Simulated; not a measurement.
# RhF6O2, a composed functional: a self-consistent calculation at fixed positions

Program: an electronic-structure code (development build), plane waves with its own PAW datasets. The cell is a crystal's, with a point defect. It was generated, and needn't be a real material.

## Input

Lengths are in Å, energies in eV and positions fractional. Keys for the starting density, mixing and convergence are left out.

```yaml
crystal:
  lattice:
    - [4.853831, -0.047033, 0.04848]
    - [0.989731, 4.943021, 0.009256]
    - [0.068075, 1.009981, 4.890853]
  atoms:
    - { symbol: Rh, position: [0.002379, 0.002851, 0.019357] }
    - { symbol: F, position: [0.07745, 0.232871, 0.697271] }
    - { symbol: F, position: [0.920101, 0.761955, 0.310295] }
    - { symbol: O, position: [0.514276, 0.591264, 0.559318] }
    - { symbol: F, position: [0.4586, 0.430203, 0.437906] }
    - { symbol: F, position: [0.237962, 0.678998, 0.907681] }
    - { symbol: F, position: [0.784638, 0.303306, 0.086861] }
    - { symbol: O, position: [0.29756, 0.052698, 0.186748] }
    - { symbol: F, position: [0.685091, 0.954641, 0.81803] }
kpoints:
  mp_grid: { grid: [4, 4, 4], shift: [0.0, 0.0, 0.0] }
magnetization:
  spin_polarized: false
scf:
  occupations: { method: tetrahedron }
  lower_state_search: "off"
hamiltonian:
  pseudopotentials: { kind: paw }
  xc: { exchange: { pbe: 0.33, slater: 0.67 }, correlation: lda }
basis:
  ecutwfc: 420
```

## Result

- Free energy: -12251.8309 eV per cell, -1361.3145 eV per atom (its zero depends on the PAW datasets)
- Valence electrons: 71
- k-points at the start of the run: 36
- Spin: not polarised

Electrons near each atom are the smooth valence density's integral over a sphere (radii in Å: Rh 1.40, F 0.96, O 0.95). The spheres may overlap, only waves up to 11 Å⁻¹ are summed, and the values aren't ionic charges.

| Atom | Electrons |
|---|---|
| Rh 1 | 17.85 |
| F 2 | 6.66 |
| F 3 | 6.70 |
| O 4 | 5.96 |
| F 5 | 7.07 |
| F 6 | 6.58 |
| F 7 | 6.71 |
| O 8 | 5.43 |
| F 9 | 6.60 |

Long-wave Fourier components of the smooth valence density, as its integral over the cell times exp(-iG·r), in electrons:

| h k l | d, Å | Re | Im |
|---|---|---|---|
| 0 0 1 | 4.890 | 14.0 | -0.79 |
| 0 1 0 | 4.850 | 11.1 | -0.20 |
| 1 0 0 | 4.768 | 11.4 | -0.57 |
| 0 1 1 | 3.856 | 20.8 | -1.03 |
| 1 1 0 | 3.769 | 18.9 | 0.73 |
| 1 0 -1 | 3.443 | 15.2 | 3.13 |
| 1 0 1 | 3.385 | 18.1 | -1.02 |
| 1 1 1 | 3.217 | 12.6 | -3.13 |
| 0 1 -1 | 3.140 | 17.8 | -0.71 |
| 1 -1 0 | 3.122 | 14.4 | 3.45 |
| 1 -1 -1 | 2.818 | 10.2 | 3.29 |
| 1 1 -1 | 2.797 | 8.32 | 0.99 |
| 1 -1 1 | 2.477 | -25.6 | -1.22 |
| 0 0 2 | 2.445 | 5.28 | 0.15 |

This state isn't known to be the ground state.
